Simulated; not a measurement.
# Sc2Ru2, PBE: a self-consistent calculation at fixed positions

Program: an electronic-structure code (development build), plane waves with its own PAW datasets. The cell is strained, with displaced atoms. It was generated, and needn't be a real material.

## Input

Lengths are in Å, energies in eV and positions fractional. Keys for the starting density, mixing and convergence are left out.

```yaml
crystal:
  lattice:
    - [3.108452, 0.103506, -3.238206]
    - [0.071719, 3.316032, -0.031788]
    - [3.197534, 0.039931, 3.327289]
  atoms:
    - { symbol: Sc, position: [0.005931, 0.502363, 0.48845] }
    - { symbol: Sc, position: [0.495279, 0.51338, 0.001222] }
    - { symbol: Ru, position: [0.995323, 0.995976, 0.010678], spin: 2, spin_axis: [-0.66122, -0.74585, 0.08063] }
    - { symbol: Ru, position: [0.518432, 0.009771, 0.481313], spin: 2, spin_axis: [0.6427, -0.07561, 0.76238] }
kpoints:
  mp_grid: { grid: [4, 5, 4], shift: [0.0, 0.0, 0.0] }
magnetization:
  noncollinear: true
  spin_orbit: false
scf:
  occupations: { method: fermi_dirac }
hamiltonian:
  pseudopotentials: { kind: paw }
  xc: pbe
basis:
  ecutwfc: 420
```

## Result

- Free energy: -16030.8480 eV per cell, -4007.7120 eV per atom (its zero depends on the PAW datasets)
- Energy extrapolated to zero smearing: -16030.7724 eV per cell
- Valence electrons: 54
- k-points at the start of the run: 42
- Spin: spinor wavefunctions, with every site's spin moment under 0.01 μB

Electrons near each atom are the smooth valence density's integral over a sphere (radii in Å: Sc 1.40, Ru 1.40). The spheres may overlap, only waves up to 11 Å⁻¹ are summed, and the values aren't ionic charges.

| Atom | Electrons |
|---|---|
| Sc 1 | 9.80 |
| Sc 2 | 9.79 |
| Ru 3 | 15.12 |
| Ru 4 | 15.12 |

Long-wave Fourier components of the smooth valence density, as its integral over the cell times exp(-iG·r), in electrons:

| h k l | d, Å | Re | Im |
|---|---|---|---|
| 0 0 1 | 4.610 | 0.08 | -3.07 |
| 1 0 0 | 4.482 | 0.08 | 1.29 |
| 0 1 0 | 3.313 | 7.31 | 0.31 |
| 1 0 -1 | 3.281 | 6.99 | -0.92 |
| 1 0 1 | 3.150 | 7.01 | -0.75 |
| 1 1 0 | 2.724 | 0.12 | 2.01 |
| 0 1 1 | 2.714 | 0.02 | 0.02 |
| 0 1 -1 | 2.667 | 0.09 | 2.26 |
| 1 -1 0 | 2.608 | -0.02 | 1.23 |
| 1 1 -1 | 2.355 | 24.3 | -2.10 |
| 1 1 1 | 2.336 | 24.5 | -0.73 |
| 1 -1 -1 | 2.308 | 23.9 | -0.59 |
| 0 0 2 | 2.305 | 23.7 | 1.34 |
| 2 0 0 | 2.241 | 23.0 | -1.25 |

This state isn't known to be the ground state.
